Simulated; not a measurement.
# Zn3Se3Si2Ni4Ce2, PBEsol: a self-consistent calculation at fixed positions

Program: an electronic-structure code (development build), plane waves with its own PAW datasets. The cell is a stack of two films. It was generated, and needn't be a real material.

## Input

Lengths are in Å, energies in eV and positions fractional. Keys for the starting density, mixing and convergence are left out.

```yaml
crystal:
  lattice:
    - [4.213494, 0.005886, -0.000995]
    - [2.10165, -3.64903, -0.005963]
    - [-0.004098, 0.025986, 17.33655]
  atoms:
    - { symbol: Zn, position: [0.216989, 0.302795, 0.048588] }
    - { symbol: Zn, position: [0.538231, 0.617864, 0.196017] }
    - { symbol: Zn, position: [0.895514, 0.941524, 0.363616] }
    - { symbol: Se, position: [0.877394, 0.942151, 0.123041] }
    - { symbol: Se, position: [0.216145, 0.318145, 0.283767] }
    - { symbol: Se, position: [0.538823, 0.634514, 0.440739] }
    - { symbol: Si, position: [0.414932, 0.851761, 0.712259] }
    - { symbol: Si, position: [0.712677, 0.185033, 0.95884] }
    - { symbol: Ni, position: [0.410476, 0.845003, 0.540657] }
    - { symbol: Ni, position: [0.738124, 0.166466, 0.782161] }
    - { symbol: Ni, position: [0.060206, 0.509017, 0.657967] }
    - { symbol: Ni, position: [0.353853, 0.85796, 0.898725] }
    - { symbol: Ce, position: [0.721125, 0.212696, 0.601829] }
    - { symbol: Ce, position: [0.04372, 0.528049, 0.839408] }
kpoints:
  mp_grid: { grid: [5, 5, 1], shift: [0.5, 0.0, 0.5] }
magnetization:
  spin_polarized: false
scf:
  occupations: { method: fermi_dirac }
  lower_state_search: "off"
hamiltonian:
  pseudopotentials: { kind: paw }
  xc: pbesol
basis:
  ecutwfc: 420
```

## Result

- Free energy: -63549.2615 eV per cell, -4539.2330 eV per atom (its zero depends on the PAW datasets)
- Energy extrapolated to zero smearing: -63549.0946 eV per cell
- Valence electrons: 188
- k-points at the start of the run: 13
- Spin: not polarised

Electrons near each atom are the smooth valence density's integral over a sphere (radii in Å: Zn 1.40, Se 1.40, Si 1.40, Ni 1.38, Ce 1.40). The spheres may overlap, only waves up to 11 Å⁻¹ are summed, and the values aren't ionic charges.

| Atom | Electrons |
|---|---|
| Zn 1 | 11.12 |
| Zn 2 | 10.97 |
| Zn 3 | 10.97 |
| Se 4 | 14.96 |
| Se 5 | 14.90 |
| Se 6 | 15.61 |
| Si 7 | 3.27 |
| Si 8 | 3.13 |
| Ni 9 | 18.40 |
| Ni 10 | 17.73 |
| Ni 11 | 17.83 |
| Ni 12 | 17.73 |
| Ce 13 | 9.68 |
| Ce 14 | 9.69 |

Long-wave Fourier components of the smooth valence density, as its integral over the cell times exp(-iG·r), in electrons:

| h k l | d, Å | Re | Im |
|---|---|---|---|
| 0 0 1 | 17.337 | -8.65 | 13.1 |
| 0 0 2 | 8.668 | -7.78 | -2.40 |
| 0 0 3 | 5.779 | -13.5 | 5.21 |
| 0 0 4 | 4.334 | -20.2 | -10.2 |
| 1 0 0 | 3.654 | -6.17 | -7.03 |
| 0 1 0 | 3.652 | 4.22 | 9.97 |
| 1 1 0 | 3.645 | 2.60 | -5.92 |
| 1 0 1 | 3.576 | 7.95 | -2.72 |
| 0 1 -1 | 3.576 | 6.18 | -13.7 |
| 1 0 -1 | 3.575 | 15.3 | -8.20 |
| 0 1 1 | 3.571 | 15.8 | -13.2 |
| 1 1 -1 | 3.569 | -3.95 | 10.5 |
| 1 1 1 | 3.566 | -0.10 | 14.2 |
| 0 0 5 | 3.467 | -5.99 | -5.92 |

This state isn't known to be the ground state.
